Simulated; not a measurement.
# Zn2O2Cd, a composed functional: a self-consistent calculation at fixed positions

Program: an electronic-structure code (development build), plane waves with its own PAW datasets. The cell is a crystal's, with a point defect. It was generated, and needn't be a real material.

## Input

Lengths are in Å, energies in eV and positions fractional. Keys for the starting density, mixing and convergence are left out.

```yaml
crystal:
  lattice:
    - [3.791048, -0.00167, 0.027339]
    - [-1.89697, 3.296051, 0.002468]
    - [0.043763, 0.029828, 6.041281]
  atoms:
    - { symbol: Zn, position: [0.249184, 0.611229, 0.99349] }
    - { symbol: Zn, position: [0.632533, 0.28893, 0.475151] }
    - { symbol: O, position: [0.259601, 0.587737, 0.381525] }
    - { symbol: O, position: [0.706432, 0.323627, 0.88326] }
    - { symbol: Cd, position: [0.024164, 0.033764, 0.759961] }
kpoints:
  mp_grid: { grid: [6, 6, 3], shift: [0.0, 0.0, 0.5] }
magnetization:
  spin_polarized: false
scf:
  occupations: { method: fermi_dirac }
  lower_state_search: "off"
hamiltonian:
  pseudopotentials: { kind: paw }
  xc: { exchange: { pbe: 0.23, rpw86: 0.77 }, correlation: vwn5 }
basis:
  ecutwfc: 420
```

## Result

- Free energy: -16252.7469 eV per cell, -3250.5494 eV per atom (its zero depends on the PAW datasets)
- Energy extrapolated to zero smearing: -16252.7183 eV per cell
- Valence electrons: 56
- k-points at the start of the run: 56
- Spin: not polarised

Electrons near each atom are the smooth valence density's integral over a sphere (radii in Å: Zn 1.40, O 0.95, Cd 1.40). The spheres may overlap, only waves up to 11 Å⁻¹ are summed, and the values aren't ionic charges.

| Atom | Electrons |
|---|---|
| Zn 1 | 11.47 |
| Zn 2 | 11.11 |
| O 3 | 5.50 |
| O 4 | 5.67 |
| Cd 5 | 19.00 |

Long-wave Fourier components of the smooth valence density, as its integral over the cell times exp(-iG·r), in electrons:

| h k l | d, Å | Re | Im |
|---|---|---|---|
| 0 0 1 | 6.041 | 1.23 | 16.5 |
| 0 1 0 | 3.295 | -1.12 | -7.65 |
| 1 -1 0 | 3.287 | -2.13 | 1.24 |
| 1 0 0 | 3.284 | 6.58 | -4.71 |
| 0 0 2 | 3.020 | 3.87 | 14.0 |
| 1 0 1 | 2.907 | 3.13 | 5.23 |
| 0 1 1 | 2.905 | 3.25 | 22.5 |
| 1 -1 1 | 2.897 | 1.64 | 20.8 |
| 0 1 -1 | 2.881 | -7.76 | -5.64 |
| 1 -1 -1 | 2.878 | -3.42 | -4.68 |
| 1 0 -1 | 2.865 | 8.09 | -21.0 |
| 1 0 2 | 2.243 | -15.7 | -1.64 |
| 0 1 2 | 2.237 | -14.4 | -4.14 |
| 1 -1 2 | 2.233 | -18.5 | -5.28 |

This state isn't known to be the ground state.
